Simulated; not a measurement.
# YbTl2O4Cl, r2SCAN: a self-consistent calculation at fixed positions

Program: an electronic-structure code (development build), plane waves with its own PAW datasets. The cell is a known structure type with other elements put in, at an estimated volume. It was generated, and needn't be a real material.

## Input

Lengths are in Å, energies in eV and positions fractional. Keys for the starting density, mixing and convergence are left out.

```yaml
crystal:
  lattice:
    - [3.864529, 0.0, 0.0]
    - [0.0, 3.864529, 0.0]
    - [0.0, 0.0, 8.888249]
  atoms:
    - { symbol: Yb, position: [0.0, 0.0, 0.0] }
    - { symbol: Tl, position: [0.5, 0.5, 0.7155] }
    - { symbol: Tl, position: [0.5, 0.5, 0.2845] }
    - { symbol: O, position: [0.5, 0.0, 0.836] }
    - { symbol: O, position: [0.0, 0.5, 0.836] }
    - { symbol: O, position: [0.5, 0.0, 0.164] }
    - { symbol: O, position: [0.0, 0.5, 0.164] }
    - { symbol: Cl, position: [0.0, 0.0, 0.5] }
kpoints:
  mp_grid: { grid: [5, 5, 2], shift: [0.0, 0.0, 0.0] }
magnetization:
  spin_polarized: false
scf:
  occupations: { method: fermi_dirac }
  lower_state_search: standard
hamiltonian:
  pseudopotentials: { kind: paw }
  xc: r2scan
basis:
  ecutwfc: 500
```

## Result

- Free energy: -40081.1394 eV per cell, -5010.1424 eV per atom (its zero depends on the PAW datasets)
- Energy extrapolated to zero smearing: -40081.0258 eV per cell
- Valence electrons: 81
- k-points at the start of the run: 12
- Spin: not polarised

Electrons near each atom are the smooth valence density's integral over a sphere (radii in Å: Yb 1.40, Tl 1.40, O 0.95, Cl 1.28). The spheres may overlap, only waves up to 11 Å⁻¹ are summed, and the values aren't ionic charges.

| Atom | Electrons |
|---|---|
| Yb 1 | 21.88 |
| Tl 2 | 11.23 |
| Tl 3 | 11.23 |
| O 4 | 5.63 |
| O 5 | 5.63 |
| O 6 | 5.63 |
| O 7 | 5.63 |
| Cl 8 | 6.13 |

Long-wave Fourier components of the smooth valence density, as its integral over the cell times exp(-iG·r), in electrons:

| h k l | d, Å | Re | Im |
|---|---|---|---|
| 0 0 1 | 8.888 | 23.1 | 0.00 |
| 0 0 2 | 4.444 | -2.49 | 0.00 |
| 0 1 0 | 3.865 | 6.26 | 0.00 |
| 1 0 0 | 3.865 | 6.26 | 0.00 |
| 0 1 1 | 3.544 | 17.0 | 0.00 |
| 0 1 -1 | 3.544 | 17.0 | 0.00 |
| 1 0 1 | 3.544 | 17.0 | 0.00 |
| 1 0 -1 | 3.544 | 17.0 | 0.00 |
| 0 0 3 | 2.963 | 3.12 | 0.00 |
| 0 1 2 | 2.916 | 31.5 | 0.00 |
| 0 1 -2 | 2.916 | 31.5 | 0.00 |
| 1 0 2 | 2.916 | 31.5 | 0.00 |
| 1 0 -2 | 2.916 | 31.5 | 0.00 |
| 1 1 0 | 2.733 | 13.9 | 0.00 |

This state isn't known to be the ground state.
